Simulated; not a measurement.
# Nb3Sn5B, a composed functional: a self-consistent calculation at fixed positions

Program: an electronic-structure code (development build), plane waves with its own PAW datasets. The cell is a crystal's, with a point defect. It was generated, and needn't be a real material.

## Input

Lengths are in Å, energies in eV and positions fractional. Keys for the starting density, mixing and convergence are left out.

```yaml
crystal:
  lattice:
    - [2.670786, 4.62093, 0.004928]
    - [-2.674047, 4.622813, -0.00363]
    - [0.011685, 0.001024, 7.285916]
  atoms:
    - { symbol: Nb, position: [0.498223, 0.502764, 0.493186] }
    - { symbol: Nb, position: [0.491776, 0.002943, 0.833259] }
    - { symbol: Nb, position: [0.008175, 0.499167, 0.165855] }
    - { symbol: Sn, position: [0.171224, 0.161661, 0.499116] }
    - { symbol: Sn, position: [0.831497, 0.327371, 0.8379] }
    - { symbol: Sn, position: [0.655535, 0.171182, 0.168518] }
    - { symbol: Sn, position: [0.837461, 0.834082, 0.503738] }
    - { symbol: Sn, position: [0.170914, 0.65976, 0.842311] }
    - { symbol: B, position: [0.334138, 0.83655, 0.168438] }
kpoints:
  mp_grid: { grid: [4, 4, 3], shift: [0.0, 0.5, 0.0] }
magnetization:
  spin_polarized: false
scf:
  occupations: { method: fermi_dirac, width: 0.014 }
  lower_state_search: "off"
hamiltonian:
  pseudopotentials: { kind: paw }
  xc:
    exchange: { pbe: { weight: 1.0, kappa: 0.931, mu: 0.2092 } }
    correlation: pbe
basis:
  ecutwfc: 420
```

## Result

- Free energy: -43883.7986 eV per cell, -4875.9776 eV per atom (its zero depends on the PAW datasets)
- Energy extrapolated to zero smearing: -43883.7977 eV per cell
- Valence electrons: 112
- k-points at the start of the run: 24
- Spin: not polarised

Electrons near each atom are the smooth valence density's integral over a sphere (radii in Å: Nb 1.40, Sn 1.40, B 1.15). The spheres may overlap, only waves up to 11 Å⁻¹ are summed, and the values aren't ionic charges.

| Atom | Electrons |
|---|---|
| Nb 1 | 11.20 |
| Nb 2 | 11.22 |
| Nb 3 | 11.18 |
| Sn 4 | 12.39 |
| Sn 5 | 12.43 |
| Sn 6 | 12.37 |
| Sn 7 | 12.43 |
| Sn 8 | 12.40 |
| B 9 | 2.16 |

Long-wave Fourier components of the smooth valence density, as its integral over the cell times exp(-iG·r), in electrons:

| h k l | d, Å | Re | Im |
|---|---|---|---|
| 0 0 1 | 7.286 | -4.13 | 7.68 |
| 0 1 0 | 4.628 | -3.07 | -8.04 |
| 1 0 0 | 4.626 | 4.49 | 5.64 |
| 1 1 0 | 4.622 | -2.95 | 8.28 |
| 0 1 -1 | 3.912 | 1.72 | -6.03 |
| 1 0 1 | 3.910 | 6.23 | 2.12 |
| 1 1 1 | 3.903 | 6.79 | 7.15 |
| 1 1 -1 | 3.902 | -6.01 | 0.54 |
| 0 1 1 | 3.902 | -10.0 | -1.76 |
| 1 0 -1 | 3.900 | -4.65 | 3.68 |
| 0 0 2 | 3.643 | 5.10 | 7.90 |
| 0 1 -2 | 2.866 | 7.10 | 4.26 |
| 1 0 2 | 2.866 | 6.17 | -3.76 |
| 1 1 2 | 2.861 | 4.94 | 1.57 |

This state isn't known to be the ground state.
